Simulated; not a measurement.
# Tb3Sb3Ir3, PBE: a self-consistent calculation at fixed positions

Program: an electronic-structure code (development build), plane waves with its own PAW datasets. The cell is a known structure type with other elements put in, at an estimated volume. It was generated, and needn't be a real material.

## Input

Lengths are in Å, energies in eV and positions fractional. Keys for the starting density, mixing and convergence are left out.

```yaml
crystal:
  lattice:
    - [3.83343355, 6.63970155, 0.0]
    - [-3.83343355, 6.63970155, 0.0]
    - [0.0, 0.0, 4.00153034]
  atoms:
    - { symbol: Tb, position: [0.59278, 0.40722, 0.5], spin: 6.0 }
    - { symbol: Tb, position: [0.40722, 0.0, 0.5], spin: -6.0 }
    - { symbol: Tb, position: [0.0, 0.59278, 0.5], spin: 6.0 }
    - { symbol: Sb, position: [0.2555, 0.7445, 0.0] }
    - { symbol: Sb, position: [0.7445, 0.0, 0.0] }
    - { symbol: Sb, position: [0.0, 0.2555, 0.0] }
    - { symbol: Ir, position: [0.0, 0.0, 0.5], spin: -1.0 }
    - { symbol: Ir, position: [0.3333, 0.3334, 0.0], spin: 1.0 }
    - { symbol: Ir, position: [0.6667, 0.6666, 0.0], spin: -1.0 }
kpoints:
  mp_grid: { grid: [3, 3, 5], shift: [0.0, 0.0, 0.0] }
magnetization:
  spin_polarized: true
scf:
  occupations: { method: gaussian, width: 0.0368 }
hamiltonian:
  pseudopotentials: { kind: paw }
  xc: pbe
basis:
  ecutwfc: 420
```

## Result

- Free energy: -85097.7784 eV per cell, -9455.3087 eV per atom (its zero depends on the PAW datasets)
- Energy extrapolated to zero smearing: -85097.7766 eV per cell
- Valence electrons: 153
- k-points at the start of the run: 15
- Spin: collinear
- Total spin moment of the cell: about 6.0 μB

Electrons near each atom are the smooth valence density's integral over a sphere (radii in Å: Tb 1.40, Sb 1.40, Ir 1.40). The spheres may overlap, only waves up to 11 Å⁻¹ are summed, and the values aren't ionic charges. The spin moments are the program's own, from other spheres that don't overlap.

| Atom | Electrons | Spin moment, μB |
|---|---|---|
| Tb 1 | 16.75 | 5.84 |
| Tb 2 | 16.75 | -5.83 |
| Tb 3 | 16.75 | 5.84 |
| Sb 4 | 13.17 | 0.00 |
| Sb 5 | 13.17 | 0.00 |
| Sb 6 | 13.17 | 0.00 |
| Ir 7 | 15.99 | -0.01 |
| Ir 8 | 15.90 | 0.03 |
| Ir 9 | 15.90 | 0.03 |

Long-wave Fourier components of the smooth valence density, as its integral over the cell times exp(-iG·r), in electrons:

| h k l | d, Å | Re | Im |
|---|---|---|---|
| 0 1 0 | 6.640 | 0.98 | 0.00 |
| 1 0 0 | 6.640 | 1.00 | 0.00 |
| 1 1 0 | 6.640 | 1.00 | 0.00 |
| 0 0 1 | 4.002 | 3.41 | 0.00 |
| 1 -1 0 | 3.833 | 8.07 | -5.68 |
| 1 2 0 | 3.833 | 8.07 | -5.68 |
| 2 1 0 | 3.833 | 8.06 | 5.68 |
| 0 1 1 | 3.427 | -4.92 | 0.00 |
| 0 1 -1 | 3.427 | -4.92 | 0.00 |
| 1 0 1 | 3.427 | -4.91 | 0.00 |
| 1 0 -1 | 3.427 | -4.91 | 0.00 |
| 1 1 1 | 3.427 | -4.91 | 0.00 |
| 1 1 -1 | 3.427 | -4.91 | 0.00 |
| 0 2 0 | 3.320 | 12.6 | 0.00 |

This state isn't known to be the ground state. An open f shell has many self-consistent states, and a run often ends in a higher one.
